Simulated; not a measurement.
# SePd, a composed functional: a self-consistent calculation at fixed positions

Program: an electronic-structure code (development build), plane waves with its own PAW datasets. The cell is a known structure type with other elements put in, then strained and with its atoms displaced. It was generated, and needn't be a real material.

## Input

Lengths are in Å, energies in eV and positions fractional. Keys for the starting density, mixing and convergence are left out.

```yaml
crystal:
  lattice:
    - [0.003036, 2.828711, 2.818892]
    - [2.845815, -0.009351, 2.831279]
    - [2.851087, 2.84637, -0.014623]
  atoms:
    - { symbol: Se, position: [0.418479, 0.528189, 0.520219] }
    - { symbol: Pd, position: [0.119341, 0.894991, 0.998275] }
kpoints:
  mp_grid: { grid: [3, 3, 3], shift: [0, 0, 0] }
magnetization:
  spin_polarized: false
scf:
  occupations: { method: fermi_dirac }
hamiltonian:
  pseudopotentials: { kind: paw }
  xc: { preset: r2scan0, exx: 0.098 }
basis:
  ecutwfc: 500
```

## Result

The hybrid ran on the mesh above. Its free energy and density were then corrected to a 6×6×6 mesh, by adding the change that an r2SCAN run showed between the two meshes.

- Free energy: -12462.8300 eV per cell, -6231.4150 eV per atom (its zero depends on the PAW datasets)
- Valence electrons: 34
- k-points at the start of the run: 14
- Spin: not polarised

Electrons near each atom are the smooth valence density's integral over a sphere (radii in Å: Se 1.40, Pd 1.40). The spheres may overlap, only waves up to 11 Å⁻¹ are summed, and the values aren't ionic charges.

| Atom | Electrons |
|---|---|
| Se 1 | 14.93 |
| Pd 2 | 17.18 |

Long-wave Fourier components of the smooth valence density, as the integral over the cell of the density times exp(-iG·r), in electrons:

| h k l | d, Å | Re | Im |
|---|---|---|---|
| 0 0 1 | 3.294 | 1.08 | 1.59 |
| 0 1 0 | 3.286 | -1.46 | 9.68 |
| 1 1 1 | 3.272 | 1.18 | -3.36 |
| 1 0 0 | 3.267 | -0.91 | -14.0 |
| 0 1 1 | 2.847 | 18.6 | 3.85 |
| 1 0 1 | 2.842 | 17.8 | -3.65 |
| 1 1 0 | 2.832 | 20.8 | 2.39 |
| 0 1 -1 | 2.016 | 13.8 | 4.19 |
| 1 1 2 | 2.014 | 15.4 | 0.11 |
| 1 0 -1 | 2.009 | 11.6 | -0.53 |
| 1 -1 0 | 2.008 | 7.14 | -2.46 |
| 1 2 1 | 2.007 | 14.1 | 4.37 |
| 2 1 1 | 1.997 | 10.8 | -0.39 |
| 1 0 2 | 1.720 | -2.05 | -5.43 |

This state isn't known to be the ground state.
